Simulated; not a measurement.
# Cr2Cl2B2F8, r2SCAN: a self-consistent calculation at fixed positions

Program: an electronic-structure code (development build), plane waves with its own PAW datasets. The cell is a known structure type with other elements put in, then strained and with its atoms displaced. It was generated, and needn't be a real material.

## Input

Lengths are in Å, energies in eV and positions fractional. Keys for the starting density, mixing and convergence are left out.

```yaml
crystal:
  lattice:
    - [4.685286, 0.002374, -0.017449]
    - [0.004247, 8.352759, -0.00329]
    - [-0.015801, -0.001666, 4.251186]
  atoms:
    - { symbol: Cr, position: [0.983297, 0.716768, 0.995546] }
    - { symbol: Cr, position: [0.485611, 0.307642, 0.470118] }
    - { symbol: Cl, position: [0.477022, 0.518866, 0.005433] }
    - { symbol: Cl, position: [0.998198, 0.478492, 0.52514] }
    - { symbol: B, position: [0.511577, 0.868633, 0.406628] }
    - { symbol: B, position: [0.987129, 0.149484, 0.925822] }
    - { symbol: F, position: [0.512644, 0.860741, 0.083371] }
    - { symbol: F, position: [0.984358, 0.136442, 0.589233] }
    - { symbol: F, position: [0.279892, 0.798971, 0.459264] }
    - { symbol: F, position: [0.20405, 0.199753, 0.952418] }
    - { symbol: F, position: [0.712314, 0.798983, 0.481753] }
    - { symbol: F, position: [0.750726, 0.210763, 0.963831] }
    - { symbol: F, position: [0.494598, 0.010242, 0.469196] }
    - { symbol: F, position: [0.988923, 0.989102, 0.987927] }
kpoints:
  mp_grid: { grid: [4, 2, 4], shift: [0.5, 0.5, 0.0] }
magnetization:
  spin_polarized: false
scf:
  occupations: { method: fermi_dirac }
  lower_state_search: "off"
hamiltonian:
  pseudopotentials: { kind: paw }
  xc: r2scan
basis:
  ecutwfc: 500
```

## Result

- Free energy: -15719.1268 eV per cell, -1122.7948 eV per atom (its zero depends on the PAW datasets)
- Energy extrapolated to zero smearing: -15719.0769 eV per cell
- Valence electrons: 104
- k-points at the start of the run: 16
- Spin: not polarised

Electrons near each atom are the smooth valence density's integral over a sphere (radii in Å: Cr 1.40, Cl 1.28, B 1.15, F 0.96). The spheres may overlap, only waves up to 11 Å⁻¹ are summed, and the values aren't ionic charges.

| Atom | Electrons |
|---|---|
| Cr 1 | 12.42 |
| Cr 2 | 12.47 |
| Cl 3 | 6.19 |
| Cl 4 | 6.19 |
| B 5 | 9.98 |
| B 6 | 9.21 |
| F 7 | 6.93 |
| F 8 | 6.90 |
| F 9 | 7.02 |
| F 10 | 7.15 |
| F 11 | 7.11 |
| F 12 | 7.01 |
| F 13 | 7.05 |
| F 14 | 6.93 |

Long-wave Fourier components of the smooth valence density, as its integral over the cell times exp(-iG·r), in electrons:

| h k l | d, Å | Re | Im |
|---|---|---|---|
| 0 1 0 | 8.353 | 13.6 | 0.31 |
| 1 0 0 | 4.685 | -0.83 | 1.29 |
| 0 0 1 | 4.251 | 0.27 | -0.90 |
| 0 2 0 | 4.176 | -19.2 | 3.69 |
| 1 1 0 | 4.088 | -0.15 | 5.41 |
| 1 -1 0 | 4.085 | 2.66 | -2.43 |
| 0 1 -1 | 3.790 | -7.89 | 5.59 |
| 0 1 1 | 3.787 | 10.0 | 4.81 |
| 1 0 -1 | 3.160 | 19.7 | -10.2 |
| 1 0 1 | 3.137 | 18.0 | 14.2 |
| 1 2 0 | 3.119 | -0.61 | -23.8 |
| 1 -2 0 | 3.116 | -1.43 | 21.3 |
| 0 2 -1 | 2.980 | -12.3 | -14.5 |
| 0 2 1 | 2.978 | 8.23 | -14.5 |

This state isn't known to be the ground state.
